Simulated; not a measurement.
# K4B4Zn2, PBE: a self-consistent calculation at fixed positions

Program: an electronic-structure code (development build), plane waves with its own PAW datasets. The cell is a known structure type with other elements put in, at an estimated volume. It was generated, and needn't be a real material.

## Input

Lengths are in Å, energies in eV and positions fractional. Keys for the starting density, mixing and convergence are left out.

```yaml
crystal:
  lattice:
    - [0.0, 0.0, 6.140647]
    - [6.234878, -3.17276, 3.070324]
    - [6.234878, 3.17276, -3.070324]
  atoms:
    - { symbol: K, position: [0.29777, 0.06494, 0.66048] }
    - { symbol: K, position: [0.70223, 0.93506, 0.33952] }
    - { symbol: K, position: [0.20223, 0.66048, 0.06494] }
    - { symbol: K, position: [0.79777, 0.33952, 0.93506] }
    - { symbol: B, position: [0.29336, 0.81765, 0.40437] }
    - { symbol: B, position: [0.70664, 0.18235, 0.59563] }
    - { symbol: B, position: [0.20664, 0.40437, 0.81765] }
    - { symbol: B, position: [0.79336, 0.59563, 0.18235] }
    - { symbol: Zn, position: [0.25, 0.5, 0.5] }
    - { symbol: Zn, position: [0.75, 0.5, 0.5] }
kpoints:
  mp_grid: { grid: [4, 3, 3], shift: [0.0, 0.5, 0.5] }
magnetization:
  spin_polarized: false
scf:
  occupations: { method: fermi_dirac, width: 0.1337 }
  lower_state_search: "off"
hamiltonian:
  pseudopotentials: { kind: paw }
  xc: pbe
basis:
  ecutwfc: 420
```

## Result

- Free energy: -13400.0970 eV per cell, -1340.0097 eV per atom (its zero depends on the PAW datasets)
- Energy extrapolated to zero smearing: -13399.8378 eV per cell
- Valence electrons: 72
- k-points at the start of the run: 14
- Spin: not polarised

Electrons near each atom are the smooth valence density's integral over a sphere (radii in Å: K 1.40, B 1.15, Zn 1.40). The spheres may overlap, only waves up to 11 Å⁻¹ are summed, and the values aren't ionic charges.

| Atom | Electrons |
|---|---|
| K 1 | 7.89 |
| K 2 | 7.89 |
| K 3 | 7.89 |
| K 4 | 7.89 |
| B 5 | 2.19 |
| B 6 | 2.19 |
| B 7 | 2.19 |
| B 8 | 2.19 |
| Zn 9 | 11.27 |
| Zn 10 | 11.27 |

Long-wave Fourier components of the smooth valence density, as its integral over the cell times exp(-iG·r), in electrons:

| h k l | d, Å | Re | Im |
|---|---|---|---|
| 0 1 1 | 6.235 | 18.9 | 0.00 |
| 0 0 1 | 5.655 | -17.8 | 0.00 |
| 0 1 0 | 5.655 | -17.8 | 0.00 |
| 1 -1 -1 | 3.602 | -15.6 | 0.00 |
| 1 0 -2 | 3.602 | 15.6 | 0.00 |
| 1 1 1 | 3.602 | 15.6 | 0.00 |
| 1 2 0 | 3.602 | -15.6 | 0.00 |
| 0 1 2 | 3.477 | -23.0 | 0.00 |
| 0 2 1 | 3.477 | -23.0 | 0.00 |
| 0 1 -1 | 3.173 | -5.16 | 0.00 |
| 0 2 2 | 3.117 | -8.00 | 0.00 |
| 2 1 -1 | 3.070 | 8.64 | 0.00 |
| 0 0 2 | 2.828 | 18.1 | 0.00 |
| 0 2 0 | 2.828 | 18.1 | 0.00 |

This state isn't known to be the ground state.
